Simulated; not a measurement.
# YOs2Sb2, PBEsol with spin-orbit coupling: a self-consistent calculation at fixed positions

Program: an electronic-structure code (development build), plane waves with its own PAW datasets. The cell is a known structure type with other elements put in, then strained and with its atoms displaced. It was generated, and needn't be a real material.

## Input

Lengths are in Å, energies in eV and positions fractional. Keys for the starting density, mixing and convergence are left out.

```yaml
crystal:
  lattice:
    - [-0.058048, 4.427892, 0.020657]
    - [4.3255, -0.058048, -0.020104]
    - [2.157282, 2.160718, -5.125417]
  atoms:
    - { symbol: "Y", position: [0.984292, 0.993363, 0.026365] }
    - { symbol: Os, position: [0.754703, 0.293838, 0.475677], spin: 2, spin_axis: [0.3616, 0.36218, -0.85911] }
    - { symbol: Os, position: [0.239088, 0.730007, 0.497722], spin: 2, spin_axis: [0.3616, 0.36218, -0.85911] }
    - { symbol: Sb, position: [0.374091, 0.378783, 0.260062] }
    - { symbol: Sb, position: [0.680503, 0.649692, 0.740938] }
kpoints:
  mp_grid: { grid: [5, 5, 4], shift: [0.5, 0.5, 0.0] }
magnetization:
  noncollinear: true
  spin_orbit: true
scf:
  occupations: { method: fermi_dirac }
hamiltonian:
  pseudopotentials: { kind: paw_fr }
  xc: pbesol
basis:
  ecutwfc: 420
```

## Result

- Free energy: -39174.8567 eV per cell, -7834.9713 eV per atom (its zero depends on the PAW datasets)
- Energy extrapolated to zero smearing: -39174.8251 eV per cell
- Valence electrons: 73
- k-points at the start of the run: 100
- Spin: spinor wavefunctions, with every site's spin moment under 0.01 μB

Electrons near each atom are the smooth valence density's integral over a sphere (radii in Å: Y 1.40, Os 1.40, Sb 1.40). The spheres may overlap, only waves up to 11 Å⁻¹ are summed, and the values aren't ionic charges.

| Atom | Electrons |
|---|---|
| Y 1 | 8.83 |
| Os 2 | 15.19 |
| Os 3 | 15.27 |
| Sb 4 | 13.87 |
| Sb 5 | 13.74 |

Long-wave Fourier components of the smooth valence density, as its integral over the cell times exp(-iG·r), in electrons:

| h k l | d, Å | Re | Im |
|---|---|---|---|
| 0 0 1 | 5.125 | -19.4 | -3.55 |
| 1 0 0 | 4.077 | -4.16 | 2.85 |
| 1 0 1 | 4.050 | -9.41 | 2.55 |
| 0 1 1 | 3.997 | -5.43 | 0.58 |
| 0 1 0 | 3.971 | -11.9 | 1.92 |
| 1 -1 0 | 3.135 | 4.78 | -3.01 |
| 1 1 1 | 3.053 | 4.02 | -5.33 |
| 1 0 -1 | 2.717 | 16.2 | -0.97 |
| 1 0 2 | 2.693 | 13.6 | -3.25 |
| 0 1 2 | 2.693 | 15.3 | -2.56 |
| 1 -1 -1 | 2.690 | 17.8 | 1.43 |
| 0 1 -1 | 2.669 | 21.2 | -0.84 |
| 1 -1 1 | 2.659 | 20.5 | 2.23 |
| 1 1 2 | 2.623 | 21.5 | 0.45 |

This state isn't known to be the ground state.
